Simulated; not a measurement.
# Ca4Au4Bi2, PBE: a self-consistent calculation at fixed positions

Program: an electronic-structure code (development build), plane waves with its own PAW datasets. The cell is a known structure type with other elements put in, at an estimated volume. It was generated, and needn't be a real material.

## Input

Lengths are in Å, energies in eV and positions fractional. Keys for the starting density, mixing and convergence are left out.

```yaml
crystal:
  lattice:
    - [8.053039, 0.0, 0.0]
    - [0.0, 8.053039, 0.0]
    - [0.0, 0.0, 3.832557]
  atoms:
    - { symbol: Ca, position: [0.1733, 0.6733, 0.5] }
    - { symbol: Ca, position: [0.3267, 0.1733, 0.5] }
    - { symbol: Ca, position: [0.8267, 0.3267, 0.5] }
    - { symbol: Ca, position: [0.6733, 0.8267, 0.5] }
    - { symbol: Au, position: [0.62284, 0.12284, 0.0] }
    - { symbol: Au, position: [0.87716, 0.62284, 0.0] }
    - { symbol: Au, position: [0.37716, 0.87716, 0.0] }
    - { symbol: Au, position: [0.12284, 0.37716, 0.0] }
    - { symbol: Bi, position: [0.0, 0.0, 0.0] }
    - { symbol: Bi, position: [0.5, 0.5, 0.0] }
kpoints:
  mp_grid: { grid: [3, 3, 5], shift: [0.5, 0.5, 0.5] }
magnetization:
  spin_polarized: false
scf:
  occupations: { method: fermi_dirac }
  lower_state_search: "off"
hamiltonian:
  pseudopotentials: { kind: paw }
  xc: pbe
basis:
  ecutwfc: 420
```

## Result

- Free energy: -84665.4943 eV per cell, -8466.5494 eV per atom (its zero depends on the PAW datasets)
- Energy extrapolated to zero smearing: -84665.4144 eV per cell
- Valence electrons: 146
- k-points at the start of the run: 9
- Spin: not polarised

Electrons near each atom are the smooth valence density's integral over a sphere (radii in Å: Ca 1.40, Au 1.40, Bi 1.40). The spheres may overlap, only waves up to 11 Å⁻¹ are summed, and the values aren't ionic charges.

| Atom | Electrons |
|---|---|
| Ca 1 | 8.47 |
| Ca 2 | 8.47 |
| Ca 3 | 8.47 |
| Ca 4 | 8.47 |
| Au 5 | 17.88 |
| Au 6 | 17.88 |
| Au 7 | 17.88 |
| Au 8 | 17.88 |
| Bi 9 | 12.82 |
| Bi 10 | 12.82 |

Long-wave Fourier components of the smooth valence density, as its integral over the cell times exp(-iG·r), in electrons:

| h k l | d, Å | Re | Im |
|---|---|---|---|
| 1 1 0 | 5.694 | -16.4 | 0.00 |
| 1 -1 0 | 5.694 | -16.4 | 0.00 |
| 0 2 0 | 4.027 | 6.28 | 0.00 |
| 2 0 0 | 4.027 | 6.28 | 0.00 |
| 0 0 1 | 3.833 | 49.2 | 0.00 |
| 1 2 0 | 3.601 | 18.9 | 0.00 |
| 1 -2 0 | 3.601 | -18.9 | 0.00 |
| 2 1 0 | 3.601 | -18.9 | 0.00 |
| 2 -1 0 | 3.601 | 18.9 | 0.00 |
| 1 1 1 | 3.179 | -3.47 | 0.00 |
| 1 1 -1 | 3.179 | -3.47 | 0.00 |
| 1 -1 1 | 3.179 | -3.47 | 0.00 |
| 1 -1 -1 | 3.179 | -3.47 | 0.00 |
| 2 2 0 | 2.847 | 21.9 | 0.00 |

This state isn't known to be the ground state.
